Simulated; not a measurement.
# CeB6, PBE: a self-consistent calculation at fixed positions

Program: an electronic-structure code (development build), plane waves with its own PAW datasets. The cell is strained, with displaced atoms. It was generated, and needn't be a real material.

## Input

Lengths are in Å, energies in eV and positions fractional. Keys for the starting density, mixing and convergence are left out.

```yaml
crystal:
  lattice:
    - [4.081124, 0.009934, -0.01135]
    - [0.009934, 4.0871, 0.006036]
    - [-0.01135, 0.006036, 4.085289]
  atoms:
    - { symbol: Ce, position: [0.476938, 0.51742, 0.502232] }
    - { symbol: B, position: [0.981435, 0.977366, 0.327721] }
    - { symbol: B, position: [0.031432, 0.025048, 0.726289] }
    - { symbol: B, position: [0.321888, 0.034367, 0.997182] }
    - { symbol: B, position: [0.696473, 0.014791, 0.998432] }
    - { symbol: B, position: [0.995607, 0.323492, 0.055385] }
    - { symbol: B, position: [0.021481, 0.708216, 0.992134] }
kpoints:
  mp_grid: { grid: [5, 5, 5], shift: [0.0, 0.0, 0.0] }
magnetization:
  spin_polarized: false
scf:
  occupations: { method: fermi_dirac }
  lower_state_search: "off"
hamiltonian:
  pseudopotentials: { kind: paw }
  xc: pbe
basis:
  ecutwfc: 420
```

## Result

- Free energy: -7513.8187 eV per cell, -1073.4027 eV per atom (its zero depends on the PAW datasets)
- Energy extrapolated to zero smearing: -7513.7377 eV per cell
- Valence electrons: 30
- k-points at the start of the run: 63
- Spin: not polarised

Electrons near each atom are the smooth valence density's integral over a sphere (radii in Å: Ce 1.40, B 1.15). The spheres may overlap, only waves up to 11 Å⁻¹ are summed, and the values aren't ionic charges.

| Atom | Electrons |
|---|---|
| Ce 1 | 9.34 |
| B 2 | 3.44 |
| B 3 | 3.75 |
| B 4 | 3.71 |
| B 5 | 3.66 |
| B 6 | 3.56 |
| B 7 | 3.64 |

Long-wave Fourier components of the smooth valence density, as the integral over the cell of the density times exp(-iG·r), in electrons:

| h k l | d, Å | Re | Im |
|---|---|---|---|
| 0 1 0 | 4.087 | -0.31 | 0.25 |
| 0 0 1 | 4.085 | -0.19 | -0.21 |
| 1 0 0 | 4.081 | -0.39 | -1.32 |
| 1 0 -1 | 2.895 | 4.48 | 0.83 |
| 1 1 0 | 2.895 | 4.88 | 0.43 |
| 0 1 1 | 2.894 | 5.05 | -0.41 |
| 0 1 -1 | 2.885 | 5.21 | -1.14 |
| 1 -1 0 | 2.881 | 4.69 | 0.82 |
| 1 0 1 | 2.879 | 5.32 | 0.20 |
| 1 1 -1 | 2.364 | -4.87 | -0.09 |
| 1 -1 -1 | 2.361 | -5.03 | -1.12 |
| 1 1 1 | 2.360 | -4.40 | 0.41 |
| 1 -1 1 | 2.348 | -4.21 | -0.52 |
| 0 2 0 | 2.043 | 3.10 | -0.59 |

This state isn't known to be the ground state. Spin polarisation was switched off, and a magnetic state may lie much lower.
